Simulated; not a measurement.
# Sb4Bi4In2, r2SCAN: a self-consistent calculation at fixed positions

Program: an electronic-structure code (development build), plane waves with its own PAW datasets. The cell is a known structure type with other elements put in, at an estimated volume. It was generated, and needn't be a real material.

## Input

Lengths are in Å, energies in eV and positions fractional. Keys for the starting density, mixing and convergence are left out.

```yaml
crystal:
  lattice:
    - [0.0, 0.0, 6.891953]
    - [6.96341, -3.538822, 3.445977]
    - [6.96341, 3.538822, -3.445977]
  atoms:
    - { symbol: Sb, position: [0.29327, 0.07086, 0.6574] }
    - { symbol: Sb, position: [0.70673, 0.92914, 0.3426] }
    - { symbol: Sb, position: [0.20673, 0.6574, 0.07086] }
    - { symbol: Sb, position: [0.79327, 0.3426, 0.92914] }
    - { symbol: Bi, position: [0.28871, 0.82502, 0.40244] }
    - { symbol: Bi, position: [0.71129, 0.17498, 0.59756] }
    - { symbol: Bi, position: [0.21129, 0.40244, 0.82502] }
    - { symbol: Bi, position: [0.78871, 0.59756, 0.17498] }
    - { symbol: In, position: [0.25, 0.5, 0.5] }
    - { symbol: In, position: [0.75, 0.5, 0.5] }
kpoints:
  mp_grid: { grid: [4, 3, 3], shift: [0.0, 0.5, 0.5] }
magnetization:
  spin_polarized: false
scf:
  occupations: { method: fermi_dirac }
  lower_state_search: "off"
hamiltonian:
  pseudopotentials: { kind: paw }
  xc: r2scan
basis:
  ecutwfc: 500
```

## Result

- Free energy: -86859.1484 eV per cell, -8685.9148 eV per atom (its zero depends on the PAW datasets)
- Energy extrapolated to zero smearing: -86859.0340 eV per cell
- Valence electrons: 146
- k-points at the start of the run: 14
- Spin: not polarised

Electrons near each atom are the smooth valence density's integral over a sphere (radii in Å: Sb 1.40, Bi 1.40, In 1.40). The spheres may overlap, only waves up to 11 Å⁻¹ are summed, and the values aren't ionic charges.

| Atom | Electrons |
|---|---|
| Sb 1 | 12.87 |
| Sb 2 | 12.87 |
| Sb 3 | 12.87 |
| Sb 4 | 12.87 |
| Bi 5 | 12.82 |
| Bi 6 | 12.82 |
| Bi 7 | 12.82 |
| Bi 8 | 12.82 |
| In 9 | 11.66 |
| In 10 | 11.66 |

Long-wave Fourier components of the smooth valence density, as its integral over the cell times exp(-iG·r), in electrons:

| h k l | d, Å | Re | Im |
|---|---|---|---|
| 0 1 1 | 6.963 | 23.1 | 0.00 |
| 0 0 1 | 6.310 | -22.4 | 0.00 |
| 0 1 0 | 6.310 | -22.4 | 0.00 |
| 1 1 1 | 4.028 | 2.21 | 0.00 |
| 1 2 0 | 4.028 | -2.21 | 0.00 |
| 1 -1 -1 | 4.028 | -2.21 | 0.00 |
| 1 0 -2 | 4.028 | 2.21 | 0.00 |
| 0 1 2 | 3.882 | -22.5 | 0.00 |
| 0 2 1 | 3.882 | -22.5 | 0.00 |
| 0 1 -1 | 3.539 | -49.5 | 0.00 |
| 0 2 2 | 3.482 | -55.9 | 0.00 |
| 2 1 -1 | 3.446 | 58.4 | 0.00 |
| 0 0 2 | 3.155 | 15.9 | 0.00 |
| 0 2 0 | 3.155 | 15.9 | 0.00 |

This state isn't known to be the ground state.
